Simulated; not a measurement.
# ClGeS4Li2, a composed functional: a self-consistent calculation at fixed positions

Program: an electronic-structure code (development build), plane waves with its own PAW datasets. The cell is a known structure type with other elements put in, then strained and with its atoms displaced. It was generated, and needn't be a real material.

## Input

Lengths are in Å, energies in eV and positions fractional. Keys for the starting density, mixing and convergence are left out.

```yaml
crystal:
  lattice:
    - [-3.298842, 3.269514, 3.758616]
    - [3.357566, -3.211099, 3.758876]
    - [3.23703, 3.149288, -3.70952]
  atoms:
    - { symbol: Cl, position: [0.985259, 0.02347, 0.00855] }
    - { symbol: Ge, position: [0.551672, 0.480196, 0.996506] }
    - { symbol: S, position: [0.461673, 0.466866, 0.585148] }
    - { symbol: S, position: [0.544287, 0.158105, 0.959352] }
    - { symbol: S, position: [0.853018, 0.86417, 0.385797] }
    - { symbol: S, position: [0.08726, 0.481704, 0.962877] }
    - { symbol: Li, position: [0.750763, 0.238463, 0.509666] }
    - { symbol: Li, position: [0.266001, 0.748612, 0.53309] }
kpoints:
  mp_grid: { grid: [4, 4, 4], shift: [0.0, 0.0, 0.0] }
magnetization:
  spin_polarized: false
scf:
  occupations: { method: fermi_dirac, width: 0.0312 }
  lower_state_search: "off"
hamiltonian:
  pseudopotentials: { kind: paw }
  xc: { exchange: { pbe: 0.88, slater: 0.12 }, correlation: lyp }
basis:
  ecutwfc: 420
```

## Result

- Free energy: -9353.5647 eV per cell, -1169.1956 eV per atom (its zero depends on the PAW datasets)
- Energy extrapolated to zero smearing: -9353.5561 eV per cell
- Valence electrons: 51
- k-points at the start of the run: 36
- Spin: not polarised

Electrons near each atom are the smooth valence density's integral over a sphere (radii in Å: Cl 1.28, Ge 1.40, S 1.32, Li 1.40). The spheres may overlap, only waves up to 11 Å⁻¹ are summed, and the values aren't ionic charges.

| Atom | Electrons |
|---|---|
| Cl 1 | 5.96 |
| Ge 2 | 13.85 |
| S 3 | 5.29 |
| S 4 | 5.77 |
| S 5 | 5.29 |
| S 6 | 5.08 |
| Li 7 | 3.00 |
| Li 8 | 2.90 |

Long-wave Fourier components of the smooth valence density, as its integral over the cell times exp(-iG·r), in electrons:

| h k l | d, Å | Re | Im |
|---|---|---|---|
| 0 1 0 | 4.995 | -9.63 | -4.11 |
| 1 0 -1 | 4.919 | -7.72 | 6.12 |
| 1 0 0 | 4.919 | -8.17 | 5.67 |
| 0 1 -1 | 4.843 | -10.2 | -2.94 |
| 1 -1 0 | 4.643 | 12.9 | -3.15 |
| 0 0 1 | 4.555 | 13.5 | 2.02 |
| 1 1 -1 | 3.758 | 4.07 | -3.14 |
| 1 -1 -1 | 3.296 | 6.92 | -2.19 |
| 1 -1 1 | 3.209 | 7.55 | -6.23 |
| 1 1 0 | 2.930 | 15.1 | 4.97 |
| 2 0 -1 | 2.922 | 14.4 | -13.7 |
| 0 2 -1 | 2.921 | 14.2 | -4.02 |
| 1 1 -2 | 2.868 | 17.4 | 6.38 |
| 1 -2 0 | 2.757 | -3.50 | 0.92 |

This state isn't known to be the ground state.
